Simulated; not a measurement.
# Ni2NdSi2, PBE: a self-consistent calculation at fixed positions

Program: an electronic-structure code (development build), plane waves with its own PAW datasets. The cell matches entry 1537828 of the Crystallography Open Database, at 0.993 times its volume per atom.

## Input

Lengths are in Å, energies in eV and positions fractional. Keys for the starting density, mixing and convergence are left out.

```yaml
crystal:
  lattice:
    - [0.0, 4.012494, 0.0]
    - [4.012494, 0.0, 0.0]
    - [2.006247, 2.006247, -4.787658]
  atoms:
    - { symbol: Ni, position: [0.75, 0.25, 0.5] }
    - { symbol: Ni, position: [0.25, 0.75, 0.5] }
    - { symbol: Nd, position: [0.0, 0.0, 0.0] }
    - { symbol: Si, position: [0.371, 0.371, 0.258] }
    - { symbol: Si, position: [0.629, 0.629, 0.742] }
kpoints:
  mp_grid: { grid: [5, 5, 4], shift: [0.0, 0.0, 0.5] }
magnetization:
  spin_polarized: false
scf:
  occupations: { method: fermi_dirac }
  lower_state_search: "off"
hamiltonian:
  pseudopotentials: { kind: paw }
  xc: pbe
basis:
  ecutwfc: 420
```

## Result

- Free energy: -20284.6067 eV per cell, -4056.9213 eV per atom (its zero depends on the PAW datasets)
- Energy extrapolated to zero smearing: -20284.3063 eV per cell
- Valence electrons: 58
- k-points at the start of the run: 30
- Spin: not polarised

Electrons near each atom are the smooth valence density's integral over a sphere (radii in Å: Ni 1.38, Nd 1.40, Si 1.40). The spheres may overlap, only waves up to 11 Å⁻¹ are summed, and the values aren't ionic charges.

| Atom | Electrons |
|---|---|
| Ni 1 | 17.94 |
| Ni 2 | 17.94 |
| Nd 3 | 11.60 |
| Si 4 | 3.71 |
| Si 5 | 3.71 |

Long-wave Fourier components of the smooth valence density, as its integral over the cell times exp(-iG·r), in electrons:

| h k l | d, Å | Re | Im |
|---|---|---|---|
| 0 0 1 | 4.788 | -22.2 | 0.00 |
| 0 1 0 | 3.701 | 5.81 | 0.00 |
| 0 1 1 | 3.701 | 5.81 | 0.00 |
| 1 0 0 | 3.701 | 5.81 | 0.00 |
| 1 0 1 | 3.701 | 5.81 | 0.00 |
| 1 1 1 | 2.837 | -18.7 | 0.00 |
| 1 -1 0 | 2.837 | -18.7 | 0.00 |
| 0 1 2 | 2.498 | 5.78 | 0.00 |
| 0 1 -1 | 2.498 | 5.78 | 0.00 |
| 1 0 2 | 2.498 | 5.78 | 0.00 |
| 1 0 -1 | 2.498 | 5.78 | 0.00 |
| 1 1 0 | 2.441 | 28.9 | 0.00 |
| 1 1 2 | 2.441 | 28.9 | 0.00 |
| 1 -1 1 | 2.441 | 28.9 | 0.00 |

This state isn't known to be the ground state.
